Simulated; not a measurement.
# Sc2Os4, a composed functional: a self-consistent calculation at fixed positions

Program: an electronic-structure code (development build), plane waves with its own PAW datasets. The cell is a known structure type with other elements put in, at an estimated volume. It was generated, and needn't be a real material.

## Input

Lengths are in Å, energies in eV and positions fractional. Keys for the starting density, mixing and convergence are left out.

```yaml
crystal:
  lattice:
    - [0.0, 3.582687, 3.582687]
    - [3.582687, 0.0, 3.582687]
    - [3.582687, 3.582687, 0.0]
  atoms:
    - { symbol: Sc, position: [0.0, 0.0, 0.0] }
    - { symbol: Sc, position: [0.25, 0.25, 0.25] }
    - { symbol: Os, position: [0.625, 0.625, 0.625] }
    - { symbol: Os, position: [0.125, 0.625, 0.625] }
    - { symbol: Os, position: [0.625, 0.625, 0.125] }
    - { symbol: Os, position: [0.625, 0.125, 0.625] }
kpoints:
  mp_grid: { grid: [4, 4, 4], shift: [0.0, 0.0, 0.0] }
magnetization:
  spin_polarized: false
scf:
  occupations: { method: tetrahedron }
  lower_state_search: "off"
hamiltonian:
  pseudopotentials: { kind: paw }
  xc: { exchange: { rpbe: 0.4, pbe: 0.6 }, correlation: lyp }
basis:
  ecutwfc: 420
```

## Result

- Free energy: -49781.9358 eV per cell, -8296.9893 eV per atom (its zero depends on the PAW datasets)
- Valence electrons: 86
- k-points at the start of the run: 8
- Spin: not polarised

Electrons near each atom are the smooth valence density's integral over a sphere (radii in Å: Sc 1.40, Os 1.40). The spheres may overlap, only waves up to 11 Å⁻¹ are summed, and the values aren't ionic charges.

| Atom | Electrons |
|---|---|
| Sc 1 | 9.80 |
| Sc 2 | 9.80 |
| Os 3 | 15.42 |
| Os 4 | 15.42 |
| Os 5 | 15.42 |
| Os 6 | 15.42 |

Long-wave Fourier components of the smooth valence density, as the integral over the cell of the density times exp(-iG·r), in electrons:

| h k l | d, Å | Re | Im |
|---|---|---|---|
| 0 0 1 | 4.137 | -8.59 | 8.59 |
| 0 1 0 | 4.137 | -8.59 | 8.59 |
| 1 0 0 | 4.137 | -8.59 | 8.59 |
| 1 1 1 | 4.137 | -8.59 | -8.59 |
| 0 1 -1 | 2.533 | 10.7 | 0.00 |
| 1 0 -1 | 2.533 | 10.7 | 0.00 |
| 1 1 2 | 2.533 | 10.7 | 0.00 |
| 1 2 1 | 2.533 | 10.7 | 0.00 |
| 1 -1 0 | 2.533 | 10.7 | 0.00 |
| 2 1 1 | 2.533 | 10.7 | 0.00 |
| 0 1 2 | 2.160 | 12.8 | 12.8 |
| 0 2 1 | 2.160 | 12.8 | 12.8 |
| 1 0 2 | 2.160 | 12.8 | 12.8 |
| 1 1 -1 | 2.160 | 12.8 | -12.8 |

This state isn't known to be the ground state.
